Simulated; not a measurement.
# O4EuAs2, r2SCAN: a self-consistent calculation at fixed positions

Program: an electronic-structure code (development build), plane waves with its own PAW datasets. The cell is a known structure type with other elements put in, then strained and with its atoms displaced. It was generated, and needn't be a real material.

## Input

Lengths are in Å, energies in eV and positions fractional. Keys for the starting density, mixing and convergence are left out.

```yaml
crystal:
  lattice:
    - [4.048034, -0.025617, -0.006981]
    - [-2.046202, 3.531891, 0.000341]
    - [-2.044293, 1.179126, 7.474177]
  atoms:
    - { symbol: O, position: [0.484917, 0.612836, 0.295168] }
    - { symbol: O, position: [0.584604, 0.453549, 0.667809] }
    - { symbol: O, position: [0.138896, 0.787356, 0.459343] }
    - { symbol: O, position: [0.863861, 0.082169, 0.613377] }
    - { symbol: Eu, position: [0.048735, 0.062164, 0.038416] }
    - { symbol: As, position: [0.224965, 0.687161, 0.765057] }
    - { symbol: As, position: [0.771265, 0.219229, 0.274019] }
kpoints:
  mp_grid: { grid: [5, 5, 3], shift: [0.5, 0.5, 0.5] }
magnetization:
  spin_polarized: false
scf:
  occupations: { method: methfessel_paxton, width: 0.0539 }
  lower_state_search: standard
hamiltonian:
  pseudopotentials: { kind: paw }
  xc: r2scan
basis:
  ecutwfc: 500
```

## Result

- Free energy: -20762.9213 eV per cell, -2966.1316 eV per atom (its zero depends on the PAW datasets)
- Energy extrapolated to zero smearing: -20762.9214 eV per cell
- Valence electrons: 71
- k-points at the start of the run: 38
- Spin: not polarised

Electrons near each atom are the smooth valence density's integral over a sphere (radii in Å: O 0.95, Eu 1.40, As 1.40). The spheres may overlap, only waves up to 11 Å⁻¹ are summed, and the values aren't ionic charges.

| Atom | Electrons |
|---|---|
| O 1 | 5.42 |
| O 2 | 5.30 |
| O 3 | 5.31 |
| O 4 | 5.28 |
| Eu 5 | 14.79 |
| As 6 | 13.63 |
| As 7 | 13.71 |

Long-wave Fourier components of the smooth valence density, as its integral over the cell times exp(-iG·r), in electrons:

| h k l | d, Å | Re | Im |
|---|---|---|---|
| 0 0 1 | 7.472 | -0.62 | -1.74 |
| 0 0 2 | 3.736 | -13.2 | -3.89 |
| 1 -1 -1 | 3.486 | 6.98 | 3.56 |
| 0 1 0 | 3.477 | 4.87 | -0.90 |
| 1 0 0 | 3.446 | 10.6 | -1.35 |
| 1 -1 0 | 3.363 | -5.25 | 7.60 |
| 0 1 1 | 3.356 | -6.39 | -10.8 |
| 1 0 -1 | 3.336 | -6.54 | -5.95 |
| 1 -1 -2 | 2.989 | 20.1 | 3.95 |
| 0 1 -1 | 2.982 | 20.2 | 2.03 |
| 1 0 1 | 2.957 | 20.3 | -5.21 |
| 1 -1 1 | 2.770 | 11.5 | -0.14 |
| 0 1 2 | 2.765 | 8.04 | -6.58 |
| 1 0 -2 | 2.759 | 8.33 | -1.44 |

This state isn't known to be the ground state.
